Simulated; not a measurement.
# Au14Sn4Cs8, a composed functional: a self-consistent calculation at fixed positions

Program: an electronic-structure code (development build), plane waves with its own PAW datasets. The cell is disordered. It was generated, and needn't be a real material.

## Input

Lengths are in Å, energies in eV and positions fractional. Keys for the starting density, mixing and convergence are left out.

```yaml
crystal:
  lattice:
    - [9.466683, 0.091399, -0.67018]
    - [-0.477604, 10.077032, 2.394802]
    - [-0.123347, -0.980173, 8.304112]
  atoms:
    - { symbol: Au, position: [0.335503, 0.064119, 0.188679] }
    - { symbol: Au, position: [0.422611, 0.46622, 0.31042] }
    - { symbol: Au, position: [0.4038, 0.510037, 0.966061] }
    - { symbol: Au, position: [0.661785, 0.084508, 0.71443] }
    - { symbol: Au, position: [0.56915, 0.283197, 0.115627] }
    - { symbol: Au, position: [0.545783, 0.051794, 0.998036] }
    - { symbol: Au, position: [0.464864, 0.451747, 0.674742] }
    - { symbol: Au, position: [0.334825, 0.220424, 0.632416] }
    - { symbol: Au, position: [0.855468, 0.668768, 0.883036] }
    - { symbol: Au, position: [0.273451, 0.006341, 0.845661] }
    - { symbol: Au, position: [0.713251, 0.426466, 0.889046] }
    - { symbol: Au, position: [0.067057, 0.152253, 0.688549] }
    - { symbol: Au, position: [0.923408, 0.75269, 0.215173] }
    - { symbol: Au, position: [0.820566, 0.885615, 0.679613] }
    - { symbol: Sn, position: [0.319439, 0.256643, 0.942583] }
    - { symbol: Sn, position: [0.508214, 0.140742, 0.431262] }
    - { symbol: Sn, position: [0.174693, 0.224271, 0.348874] }
    - { symbol: Sn, position: [0.724053, 0.858201, 0.998079] }
    - { symbol: Cs, position: [0.996074, 0.060492, 0.063632] }
    - { symbol: Cs, position: [0.288494, 0.752975, 0.140744] }
    - { symbol: Cs, position: [0.116706, 0.898334, 0.496701] }
    - { symbol: Cs, position: [0.46969, 0.782148, 0.72811] }
    - { symbol: Cs, position: [0.743316, 0.605334, 0.511882] }
    - { symbol: Cs, position: [0.143325, 0.517861, 0.505249] }
    - { symbol: Cs, position: [0.06729, 0.437816, 0.037706] }
    - { symbol: Cs, position: [0.835288, 0.263152, 0.396459] }
kpoints:
  mp_grid: { grid: [2, 2, 2], shift: [0.5, 0.0, 0.0] }
magnetization:
  spin_polarized: false
scf:
  occupations: { method: methfessel_paxton, width: 0.0547 }
  lower_state_search: "off"
hamiltonian:
  pseudopotentials: { kind: paw }
  xc:
    exchange: { pbe: { weight: 1.0, kappa: 0.506, mu: 0.1468 } }
    correlation: { pbe: { weight: 1.0, beta: 0.0418 } }
basis:
  ecutwfc: 420
```

## Result

- Free energy: -251328.7768 eV per cell, -9666.4914 eV per atom (its zero depends on the PAW datasets)
- Energy extrapolated to zero smearing: -251328.7784 eV per cell
- Valence electrons: 394
- k-points at the start of the run: 4
- Spin: not polarised

Electrons near each atom are the smooth valence density's integral over a sphere (radii in Å: Au 1.40, Sn 1.40, Cs 1.40). The spheres may overlap, only waves up to 11 Å⁻¹ are summed, and the values aren't ionic charges.

| Atom | Electrons |
|---|---|
| Au 1 | 17.98 |
| Au 2 | 17.72 |
| Au 3 | 17.85 |
| Au 4 | 17.83 |
| Au 5 | 17.88 |
| Au 6 | 17.92 |
| Au 7 | 17.84 |
| Au 8 | 18.03 |
| Au 9 | 17.84 |
| Au 10 | 17.92 |
| Au 11 | 17.76 |
| Au 12 | 17.84 |
| Au 13 | 17.84 |
| Au 14 | 17.84 |
| Sn 15 | 12.36 |
| Sn 16 | 12.28 |
| Sn 17 | 12.31 |
| Sn 18 | 12.29 |
| Cs 19 | 6.73 |
| Cs 20 | 6.70 |
| Cs 21 | 6.71 |
| Cs 22 | 6.71 |
| Cs 23 | 6.70 |
| Cs 24 | 6.70 |
| Cs 25 | 6.72 |
| Cs 26 | 6.72 |

Long-wave Fourier components of the smooth valence density, as its integral over the cell times exp(-iG·r), in electrons:

| h k l | d, Å | Re | Im |
|---|---|---|---|
| 0 1 0 | 10.289 | 25.0 | -57.3 |
| 1 0 0 | 9.447 | -60.4 | -13.2 |
| 0 0 1 | 8.279 | 46.1 | 40.5 |
| 1 -1 0 | 7.114 | 71.9 | -62.6 |
| 0 1 1 | 6.835 | 1.83 | 31.6 |
| 1 1 0 | 6.813 | -37.3 | 51.5 |
| 1 0 -1 | 6.491 | 1.28 | 21.6 |
| 0 1 -1 | 6.123 | -3.59 | -0.94 |
| 1 0 1 | 5.992 | -49.7 | 12.1 |
| 1 -1 -1 | 5.807 | 0.42 | -49.1 |
| 1 1 1 | 5.303 | 0.83 | -3.25 |
| 1 1 -1 | 5.219 | -25.7 | 6.43 |
| 0 2 0 | 5.144 | 17.6 | -22.1 |
| 1 -1 1 | 5.061 | -30.7 | -1.41 |

This state isn't known to be the ground state.
